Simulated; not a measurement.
# Se2Zn2, a composed functional: a self-consistent calculation at fixed positions

Program: an electronic-structure code (development build), plane waves with its own PAW datasets. The cell is a crystal's, with a point defect. It was generated, and needn't be a real material.

## Input

Lengths are in Å, energies in eV and positions fractional. Keys for the starting density, mixing and convergence are left out.

```yaml
crystal:
  lattice:
    - [2.054802, 3.537619, -0.042996]
    - [-2.052531, 3.536308, -0.032023]
    - [-0.018003, -0.071063, 6.641266]
  atoms:
    - { symbol: Se, position: [0.324028, 0.315683, 0.994585] }
    - { symbol: Zn, position: [0.696103, 0.735834, 0.505723] }
    - { symbol: Zn, position: [0.346732, 0.321201, 0.369764] }
    - { symbol: Se, position: [0.699938, 0.66434, 0.876032] }
kpoints:
  mp_grid: { grid: [5, 5, 3], shift: [0.0, 0.0, 0.5] }
magnetization:
  spin_polarized: false
scf:
  occupations: { method: fermi_dirac }
  lower_state_search: "off"
hamiltonian:
  pseudopotentials: { kind: paw }
  xc: { exchange: { rpbe: 0.9, rpw86: 0.1 }, correlation: pbesol }
basis:
  ecutwfc: 420
```

## Result

- Free energy: -17631.7532 eV per cell, -4407.9383 eV per atom (its zero depends on the PAW datasets)
- Energy extrapolated to zero smearing: -17631.7238 eV per cell
- Valence electrons: 56
- k-points at the start of the run: 38
- Spin: not polarised

Electrons near each atom are the smooth valence density's integral over a sphere (radii in Å: Se 1.40, Zn 1.40). The spheres may overlap, only waves up to 11 Å⁻¹ are summed, and the values aren't ionic charges.

| Atom | Electrons |
|---|---|
| Se 1 | 15.12 |
| Zn 2 | 11.26 |
| Zn 3 | 11.25 |
| Se 4 | 15.11 |

Long-wave Fourier components of the smooth valence density, as its integral over the cell times exp(-iG·r), in electrons:

| h k l | d, Å | Re | Im |
|---|---|---|---|
| 0 0 1 | 6.640 | 6.44 | 3.10 |
| 1 0 0 | 3.553 | -17.3 | 1.80 |
| 0 1 0 | 3.551 | -15.6 | 0.17 |
| 1 1 0 | 3.536 | -28.3 | 4.37 |
| 0 0 2 | 3.320 | 20.0 | 20.6 |
| 1 0 -1 | 3.153 | 11.4 | -6.61 |
| 1 1 -1 | 3.149 | -12.7 | 3.53 |
| 0 1 -1 | 3.139 | 7.06 | -5.13 |
| 0 1 1 | 3.123 | -17.5 | -8.12 |
| 1 0 1 | 3.113 | -13.7 | -4.79 |
| 1 1 1 | 3.094 | 9.47 | -1.55 |
| 1 1 -2 | 2.447 | -12.4 | 13.3 |
| 1 0 -2 | 2.445 | -4.64 | 6.35 |
| 0 1 -2 | 2.433 | -3.95 | 7.48 |

This state isn't known to be the ground state.
